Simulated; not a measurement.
# CNH3, revPBE: a self-consistent calculation at fixed positions

Program: an electronic-structure code (development build), plane waves with its own PAW datasets. The system is an isolated atom, molecule or cluster in a periodic box.

## Input

Lengths are in Å, energies in eV and positions fractional. Keys for the starting density, mixing and convergence are left out.

```yaml
crystal:
  lattice:
    - [11.206739, 0.0, 0.0]
    - [0.0, 10.43394, 0.0]
    - [0.0, 0.0, 8.601357]
  atoms:
    - { symbol: C, position: [0.445895779, 0.499031577, 0.500645026] }
    - { symbol: "N", position: [0.549754494, 0.527089472, 0.497708885] }
    - { symbol: H, position: [0.378566607, 0.593394513, 0.504506918] }
    - { symbol: H, position: [0.407720308, 0.406605487, 0.506764232] }
    - { symbol: H, position: [0.621433393, 0.456273523, 0.493235768] }
kpoints:
  mp_grid: { grid: [1, 1, 1], shift: [0.0, 0.0, 0.0] }
magnetization:
  spin_polarized: false
scf:
  occupations: { method: fermi_dirac, width: 0.0268 }
  lower_state_search: "off"
hamiltonian:
  pseudopotentials: { kind: paw }
  xc: revpbe
basis:
  ecutwfc: 420
```

## Result

- Free energy: -684.2082 eV per cell, -136.8416 eV per atom (its zero depends on the PAW datasets)
- Energy extrapolated to zero smearing: -684.2082 eV per cell
- Valence electrons: 12
- k-points at the start of the run: 1
- Spin: not polarised

Electrons near each atom are the smooth valence density's integral over a sphere (radii in Å: C 1.06, N 1.02, H 0.66). The spheres may overlap, only waves up to 11 Å⁻¹ are summed, and the values aren't ionic charges.

| Atom | Electrons |
|---|---|
| C 1 | 4.90 |
| N 2 | 5.46 |
| H 3 | 0.73 |
| H 4 | 0.92 |
| H 5 | 0.83 |

Long-wave Fourier components of the smooth valence density, as its integral over the cell times exp(-iG·r), in electrons:

| h k l | d, Å | Re | Im |
|---|---|---|---|
| 1 0 0 | 11.207 | -10.5 | -0.26 |
| 0 1 0 | 10.434 | -11.1 | 0.71 |
| 0 0 1 | 8.601 | -11.3 | -0.03 |
| 1 1 0 | 7.636 | 9.63 | -0.51 |
| 1 -1 0 | 7.636 | 9.82 | 0.75 |
| 1 0 1 | 6.823 | 9.94 | 0.26 |
| 1 0 -1 | 6.823 | 9.77 | 0.20 |
| 0 1 1 | 6.637 | 10.5 | -0.63 |
| 0 1 -1 | 6.637 | 10.4 | -0.70 |
| 1 1 1 | 5.711 | -9.15 | 0.45 |
| 1 1 -1 | 5.711 | -8.98 | 0.52 |
| 1 -1 1 | 5.711 | -9.31 | -0.72 |
| 1 -1 -1 | 5.711 | -9.18 | -0.66 |
| 2 0 0 | 5.603 | 6.77 | 0.21 |

This state isn't known to be the ground state.
